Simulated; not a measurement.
# Cr2Mn2F10, PBE: a self-consistent calculation at fixed positions

Program: an electronic-structure code (development build), plane waves with its own PAW datasets. The cell is a slab in vacuum. It was generated, and needn't be a real material.

## Input

Lengths are in Å, energies in eV and positions fractional. Keys for the starting density, mixing and convergence are left out.

```yaml
crystal:
  lattice:
    - [7.563602, 0.0, 0.0]
    - [1.977338, 5.20879, 0.0]
    - [0.0, 0.0, 20.96175546]
  atoms:
    - { symbol: Cr, position: [0.091817, 0.14498, 0.52808318], spin: 3.0 }
    - { symbol: Cr, position: [0.575878, 0.155463, 0.52453747], spin: 3.0 }
    - { symbol: Mn, position: [0.776955, 0.522718, 0.40550039], spin: 4.5 }
    - { symbol: Mn, position: [0.278136, 0.536399, 0.40560079], spin: 4.5 }
    - { symbol: F, position: [0.863878, 0.096722, 0.54467067] }
    - { symbol: F, position: [0.341148, 0.20435, 0.49957141] }
    - { symbol: F, position: [0.172058, 0.939811, 0.59449961] }
    - { symbol: F, position: [0.603148, 0.91659, 0.59125232] }
    - { symbol: F, position: [0.006467, 0.354312, 0.4426739] }
    - { symbol: F, position: [0.588813, 0.407576, 0.45296899] }
    - { symbol: F, position: [0.004617, 0.461834, 0.57640064] }
    - { symbol: F, position: [0.700655, 0.8709, 0.46491542] }
    - { symbol: F, position: [0.18791, 0.821771, 0.48064712] }
    - { symbol: F, position: [0.530779, 0.403217, 0.586398] }
kpoints:
  mp_grid: { grid: [3, 4, 1], shift: [0.5, 0.0, 0.0] }
magnetization:
  spin_polarized: true
scf:
  occupations: { method: fermi_dirac }
hamiltonian:
  pseudopotentials: { kind: paw }
  xc: pbe
efield:
  axis: 3
  dipole_correction: true
basis:
  ecutwfc: 420
```

## Result

- Free energy: -22634.9499 eV per cell, -1616.7821 eV per atom (its zero depends on the PAW datasets)
- Energy extrapolated to zero smearing: -22634.7990 eV per cell
- Valence electrons: 128
- k-points at the start of the run: 7
- Spin: collinear
- Total spin moment of the cell: about 5.3 μB

Electrons near each atom are the smooth valence density's integral over a sphere (radii in Å: Cr 1.40, Mn 1.40, F 0.96). The spheres may overlap, only waves up to 11 Å⁻¹ are summed, and the values aren't ionic charges. The spin moments are the program's own, from other spheres that don't overlap.

| Atom | Electrons | Spin moment, μB |
|---|---|---|
| Cr 1 | 14.08 | 1.82 |
| Cr 2 | 14.19 | 1.82 |
| Mn 3 | 14.17 | -3.71 |
| Mn 4 | 13.53 | 4.30 |
| F 5 | 6.69 | 0.02 |
| F 6 | 6.76 | 0.03 |
| F 7 | 6.62 | 0.01 |
| F 8 | 6.58 | -0.01 |
| F 9 | 6.74 | -0.06 |
| F 10 | 6.70 | -0.02 |
| F 11 | 6.57 | -0.03 |
| F 12 | 6.68 | -0.04 |
| F 13 | 6.68 | 0.07 |
| F 14 | 6.60 | -0.02 |

Long-wave Fourier components of the smooth valence density, as its integral over the cell times exp(-iG·r), in electrons:

| h k l | d, Å | Re | Im |
|---|---|---|---|
| 0 0 1 | 20.962 | -116 | -2.18 |
| 0 0 2 | 10.481 | 84.9 | 2.56 |
| 1 0 0 | 7.071 | -0.51 | 1.07 |
| 0 0 3 | 6.987 | -44.6 | -0.65 |
| 1 0 1 | 6.700 | 1.25 | -1.47 |
| 1 0 -1 | 6.700 | -0.60 | -0.33 |
| 1 0 2 | 5.862 | -1.56 | 0.85 |
| 1 0 -2 | 5.862 | 1.68 | -0.23 |
| 0 0 4 | 5.240 | 7.62 | -2.67 |
| 0 1 0 | 5.209 | -6.30 | -21.6 |
| 1 1 0 | 5.158 | 1.86 | -1.47 |
| 0 1 1 | 5.055 | 7.53 | 41.7 |
| 0 1 -1 | 5.055 | -2.61 | 1.81 |
| 1 1 1 | 5.009 | -1.84 | 1.39 |

This state isn't known to be the ground state.
